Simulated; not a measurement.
# Mn2, LDA: a self-consistent calculation at fixed positions

Program: an electronic-structure code (development build), plane waves with its own PAW datasets. The cell is a known structure type with other elements put in, at an estimated volume. It was generated, and needn't be a real material.

## Input

Lengths are in Å, energies in eV and positions fractional. Keys for the starting density, mixing and convergence are left out.

```yaml
crystal:
  lattice:
    - [2.64091151, 0.0, 0.0]
    - [-1.32045576, 2.28709646, 0.0]
    - [0.0, 0.0, 4.27827665]
  atoms:
    - { symbol: Mn, position: [0.333333333, 0.666666667, 0.25], spin: 3.55, spin_axis: [0.34987, -0.60821, 0.71251] }
    - { symbol: Mn, position: [0.666666667, 0.333333333, 0.75], spin: 3.55, spin_axis: [-0.98434, 0.06298, -0.16463] }
kpoints:
  mp_grid: { grid: [8, 8, 4], shift: [0.0, 0.0, 0.5] }
magnetization:
  noncollinear: true
  spin_orbit: false
scf:
  occupations: { method: gaussian, width: 0.0265 }
hamiltonian:
  pseudopotentials: { kind: paw }
  xc: lda
basis:
  ecutwfc: 420
```

## Result

The moments were held by a constraint that the input above leaves out: spin_locking {"lock_directions": true}.

- Free energy: -7681.5857 eV per cell, -3840.7929 eV per atom (its zero depends on the PAW datasets)
- Energy extrapolated to zero smearing: -7681.5856 eV per cell
- Valence electrons: 30
- k-points at the start of the run: 20
- Spin: spinor wavefunctions
- Total spin moment of the cell: about (-0.5, -0.4, 0.4) μB

Electrons near each atom are the smooth valence density's integral over a sphere (radii in Å: Mn 1.40). The spheres may overlap, only waves up to 11 Å⁻¹ are summed, and the values aren't ionic charges. The spin moments are the program's own, under a smooth weight round each atom that overlaps its neighbours', so an atom can show some of a neighbour's spin and they needn't add up to the total.

| Atom | Electrons | Spin moment (x, y, z), μB |
|---|---|---|
| Mn 1 | 14.67 | 0.22, -0.40, 0.47 |
| Mn 2 | 14.67 | -0.65, 0.04, -0.10 |

Long-wave Fourier components of the smooth valence density, as its integral over the cell times exp(-iG·r), in electrons:

| h k l | d, Å | Re | Im |
|---|---|---|---|
| 0 1 0 | 2.287 | -8.45 | 0.00 |
| 1 0 0 | 2.287 | -8.45 | 0.00 |
| 1 -1 0 | 2.287 | -8.45 | 0.00 |
| 0 0 2 | 2.139 | -15.9 | 0.00 |
| 1 0 1 | 2.017 | -13.0 | 0.00 |
| 1 0 -1 | 2.017 | 13.0 | 0.00 |
| 0 1 1 | 2.017 | 13.0 | 0.00 |
| 0 1 -1 | 2.017 | -13.0 | 0.00 |
| 1 -1 1 | 2.017 | 13.0 | 0.00 |
| 1 -1 -1 | 2.017 | -13.0 | 0.00 |
| 0 1 2 | 1.562 | 5.50 | 0.00 |
| 0 1 -2 | 1.562 | 5.50 | 0.00 |
| 1 0 2 | 1.562 | 5.50 | 0.00 |
| 1 0 -2 | 1.562 | 5.50 | 0.00 |
